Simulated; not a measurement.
# Si2Co2Dy, r2SCAN: a self-consistent calculation at fixed positions

Program: an electronic-structure code (development build), plane waves with its own PAW datasets. The cell matches entry 1521867 of the Crystallography Open Database, at 1.036 times its volume per atom.

## Input

Lengths are in Å, energies in eV and positions fractional. Keys for the starting density, mixing and convergence are left out.

```yaml
crystal:
  lattice:
    - [-1.96540834, 1.96540834, 4.93148018]
    - [1.96540834, -1.96540834, 4.93148018]
    - [1.96540834, 1.96540834, -4.93148018]
  atoms:
    - { symbol: Si, position: [0.38, 0.38, 0.0] }
    - { symbol: Si, position: [0.62, 0.62, 0.0] }
    - { symbol: Co, position: [0.75, 0.25, 0.5], spin: 3.0 }
    - { symbol: Co, position: [0.25, 0.75, 0.5], spin: -3.0 }
    - { symbol: Dy, position: [0.0, 0.0, 0.0], spin: 5.0 }
  symmetry: { detect: false, time_reversal: true }
kpoints:
  mp_grid: { grid: [5, 5, 6], shift: [0.0, 0.0, 0.5] }
magnetization:
  spin_polarized: true
scf:
  occupations: { method: cold, width: 0.1047 }
  lower_state_search: "off"
hamiltonian:
  pseudopotentials: { kind: paw }
  xc: r2scan
basis:
  ecutwfc: 500
```

## Result

- Free energy: -22162.8057 eV per cell, -4432.5611 eV per atom (its zero depends on the PAW datasets)
- Energy extrapolated to zero smearing: -22162.8061 eV per cell
- Valence electrons: 62
- k-points at the start of the run: 75
- Spin: collinear
- Total spin moment of the cell: about 4.9 μB

Electrons near each atom are the smooth valence density's integral over a sphere (radii in Å: Si 1.40, Co 1.39, Dy 1.40). The spheres may overlap, only waves up to 11 Å⁻¹ are summed, and the values aren't ionic charges. The spin moments are the program's own, from other spheres that don't overlap.

| Atom | Electrons | Spin moment, μB |
|---|---|---|
| Si 1 | 3.77 | -0.01 |
| Si 2 | 3.77 | -0.01 |
| Co 3 | 16.92 | 0.75 |
| Co 4 | 16.92 | -0.74 |
| Dy 5 | 17.80 | 4.89 |

Long-wave Fourier components of the smooth valence density, as its integral over the cell times exp(-iG·r), in electrons:

| h k l | d, Å | Re | Im |
|---|---|---|---|
| 1 1 -1 | 4.931 | -13.6 | 0.00 |
| 0 1 0 | 3.651 | 11.7 | 0.00 |
| 0 1 -1 | 3.651 | 11.7 | 0.00 |
| 1 0 0 | 3.651 | 11.7 | 0.00 |
| 1 0 -1 | 3.651 | 11.7 | 0.00 |
| 0 0 1 | 2.780 | -10.8 | 0.00 |
| 1 -1 0 | 2.780 | -10.7 | 0.00 |
| 1 2 -2 | 2.522 | 11.6 | 0.00 |
| 1 2 -1 | 2.522 | 11.6 | 0.00 |
| 2 1 -2 | 2.522 | 11.6 | 0.00 |
| 2 1 -1 | 2.522 | 11.6 | 0.00 |
| 2 2 -2 | 2.466 | 31.9 | 0.00 |
| 1 1 -2 | 2.421 | 32.7 | 0.00 |
| 2 0 -1 | 2.421 | 32.7 | 0.00 |

This state isn't known to be the ground state. An open f shell has many self-consistent states, and a run often ends in a higher one.
